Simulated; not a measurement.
# Ga2K6B8, PBE: a self-consistent calculation at fixed positions

Program: an electronic-structure code (development build), plane waves with its own PAW datasets. The cell is a known structure type with other elements put in, at an estimated volume. It was generated, and needn't be a real material.

## Input

Lengths are in Å, energies in eV and positions fractional. Keys for the starting density, mixing and convergence are left out.

```yaml
crystal:
  lattice:
    - [6.044742, 0.0, 0.0]
    - [0.0, 10.818771, 0.0]
    - [0.0, 0.0, 5.523377]
  atoms:
    - { symbol: Ga, position: [0.25, 0.75, 0.30919] }
    - { symbol: Ga, position: [0.75, 0.25, 0.69081] }
    - { symbol: K, position: [0.25, 0.25, 0.5785] }
    - { symbol: K, position: [0.75, 0.75, 0.4215] }
    - { symbol: B, position: [0.54491, 0.25, 0.05765] }
    - { symbol: B, position: [0.95509, 0.25, 0.05765] }
    - { symbol: B, position: [0.04491, 0.75, 0.94235] }
    - { symbol: B, position: [0.45509, 0.75, 0.94235] }
    - { symbol: K, position: [0.25, 0.01411, 0.1692] }
    - { symbol: K, position: [0.25, 0.48589, 0.1692] }
    - { symbol: K, position: [0.75, 0.98589, 0.8308] }
    - { symbol: K, position: [0.75, 0.51411, 0.8308] }
    - { symbol: B, position: [0.25, 0.63485, 0.67196] }
    - { symbol: B, position: [0.25, 0.86515, 0.67196] }
    - { symbol: B, position: [0.75, 0.36515, 0.32804] }
    - { symbol: B, position: [0.75, 0.13485, 0.32804] }
kpoints:
  mp_grid: { grid: [3, 2, 3], shift: [0.0, 0.5, 0.5] }
magnetization:
  spin_polarized: false
scf:
  occupations: { method: cold, width: 0.056 }
  lower_state_search: "off"
hamiltonian:
  pseudopotentials: { kind: paw }
  xc: pbe
basis:
  ecutwfc: 420
```

## Result

- Free energy: -18022.2129 eV per cell, -1126.3883 eV per atom (its zero depends on the PAW datasets)
- Energy extrapolated to zero smearing: -18022.2133 eV per cell
- Valence electrons: 104
- k-points at the start of the run: 4
- Spin: not polarised

Electrons near each atom are the smooth valence density's integral over a sphere (radii in Å: Ga 1.40, K 1.40, B 1.15). The spheres may overlap, only waves up to 11 Å⁻¹ are summed, and the values aren't ionic charges.

| Atom | Electrons |
|---|---|
| Ga 1 | 12.08 |
| Ga 2 | 12.08 |
| K 3 | 7.87 |
| K 4 | 7.87 |
| B 5 | 2.26 |
| B 6 | 2.26 |
| B 7 | 2.26 |
| B 8 | 2.26 |
| K 9 | 7.87 |
| K 10 | 7.87 |
| K 11 | 7.87 |
| K 12 | 7.87 |
| B 13 | 2.25 |
| B 14 | 2.25 |
| B 15 | 2.25 |
| B 16 | 2.25 |

Long-wave Fourier components of the smooth valence density, as its integral over the cell times exp(-iG·r), in electrons:

| h k l | d, Å | Re | Im |
|---|---|---|---|
| 0 0 1 | 5.523 | -2.50 | 0.00 |
| 0 2 0 | 5.409 | -19.6 | 0.00 |
| 1 1 0 | 5.277 | 15.4 | 0.00 |
| 1 -1 0 | 5.277 | -15.4 | 0.00 |
| 0 1 1 | 4.919 | 16.1 | 0.00 |
| 0 1 -1 | 4.919 | -16.1 | 0.00 |
| 1 0 1 | 4.077 | -28.0 | 0.00 |
| 1 0 -1 | 4.077 | 28.0 | 0.00 |
| 0 2 1 | 3.865 | 23.0 | 0.00 |
| 0 2 -1 | 3.865 | 23.0 | 0.00 |
| 1 1 1 | 3.816 | 1.20 | 0.00 |
| 1 1 -1 | 3.816 | 1.20 | 0.00 |
| 1 -1 1 | 3.816 | -1.20 | 0.00 |
| 1 -1 -1 | 3.816 | -1.20 | 0.00 |

This state isn't known to be the ground state.
